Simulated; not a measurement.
# Sc4Si8Rh4, PBE: a self-consistent calculation at fixed positions

Program: an electronic-structure code (development build), plane waves with its own PAW datasets. The cell is strained, with displaced atoms. It was generated, and needn't be a real material.

## Input

Lengths are in Å, energies in eV and positions fractional. Keys for the starting density, mixing and convergence are left out.

```yaml
crystal:
  lattice:
    - [6.372842, 0.216323, 0.116714]
    - [0.138382, 3.989198, -0.076423]
    - [0.176537, -0.180701, 9.486639]
  atoms:
    - { symbol: Sc, position: [0.225437, 0.274576, 0.317248] }
    - { symbol: Sc, position: [0.281489, 0.735173, 0.79359] }
    - { symbol: Sc, position: [0.731885, 0.225961, 0.186251] }
    - { symbol: Sc, position: [0.738575, 0.721473, 0.671248] }
    - { symbol: Si, position: [0.231864, 0.315037, 0.014858] }
    - { symbol: Si, position: [0.276419, 0.753369, 0.559458] }
    - { symbol: Si, position: [0.720186, 0.278342, 0.455686] }
    - { symbol: Si, position: [0.820736, 0.784747, 0.98787] }
    - { symbol: Rh, position: [0.590636, 0.287353, 0.891627] }
    - { symbol: Rh, position: [0.961287, 0.826324, 0.413948] }
    - { symbol: Rh, position: [0.059316, 0.198856, 0.604201] }
    - { symbol: Rh, position: [0.430003, 0.769109, 0.092744] }
    - { symbol: Si, position: [0.926499, 0.288862, 0.845244] }
    - { symbol: Si, position: [0.55436, 0.738735, 0.344862] }
    - { symbol: Si, position: [0.453946, 0.217207, 0.636269] }
    - { symbol: Si, position: [0.047108, 0.758701, 0.167598] }
kpoints:
  mp_grid: { grid: [3, 5, 2], shift: [0.0, 0.5, 0.0] }
magnetization:
  spin_polarized: false
scf:
  occupations: { method: fermi_dirac }
  lower_state_search: "off"
hamiltonian:
  pseudopotentials: { kind: paw }
  xc: pbe
basis:
  ecutwfc: 420
```

## Result

- Free energy: -39250.5207 eV per cell, -2453.1575 eV per atom (its zero depends on the PAW datasets)
- Energy extrapolated to zero smearing: -39250.4443 eV per cell
- Valence electrons: 144
- k-points at the start of the run: 16
- Spin: not polarised

Electrons near each atom are the smooth valence density's integral over a sphere (radii in Å: Sc 1.40, Si 1.40, Rh 1.40). The spheres may overlap, only waves up to 11 Å⁻¹ are summed, and the values aren't ionic charges.

| Atom | Electrons |
|---|---|
| Sc 1 | 9.70 |
| Sc 2 | 9.94 |
| Sc 3 | 9.84 |
| Sc 4 | 9.76 |
| Si 5 | 3.60 |
| Si 6 | 4.17 |
| Si 7 | 3.88 |
| Si 8 | 3.68 |
| Rh 9 | 16.60 |
| Rh 10 | 16.74 |
| Rh 11 | 16.76 |
| Rh 12 | 16.46 |
| Si 13 | 3.97 |
| Si 14 | 3.56 |
| Si 15 | 3.81 |
| Si 16 | 3.83 |

Long-wave Fourier components of the smooth valence density, as its integral over the cell times exp(-iG·r), in electrons:

| h k l | d, Å | Re | Im |
|---|---|---|---|
| 0 0 1 | 9.476 | -3.13 | 2.78 |
| 1 0 0 | 6.358 | 0.61 | 0.38 |
| 1 0 1 | 5.377 | -38.2 | 0.41 |
| 1 0 -1 | 5.187 | -34.6 | 4.70 |
| 0 0 2 | 4.738 | 0.16 | -3.25 |
| 0 1 0 | 3.980 | 5.74 | -0.24 |
| 1 0 2 | 3.872 | 0.60 | 2.37 |
| 1 0 -2 | 3.730 | 5.91 | 0.37 |
| 0 1 -1 | 3.723 | -12.7 | 4.63 |
| 0 1 1 | 3.618 | -3.63 | -5.24 |
| 1 1 0 | 3.484 | 14.9 | -3.11 |
| 1 1 -1 | 3.285 | 8.05 | -2.90 |
| 1 -1 0 | 3.272 | 4.24 | 2.34 |
| 1 1 1 | 3.256 | 19.8 | 1.43 |

This state isn't known to be the ground state.
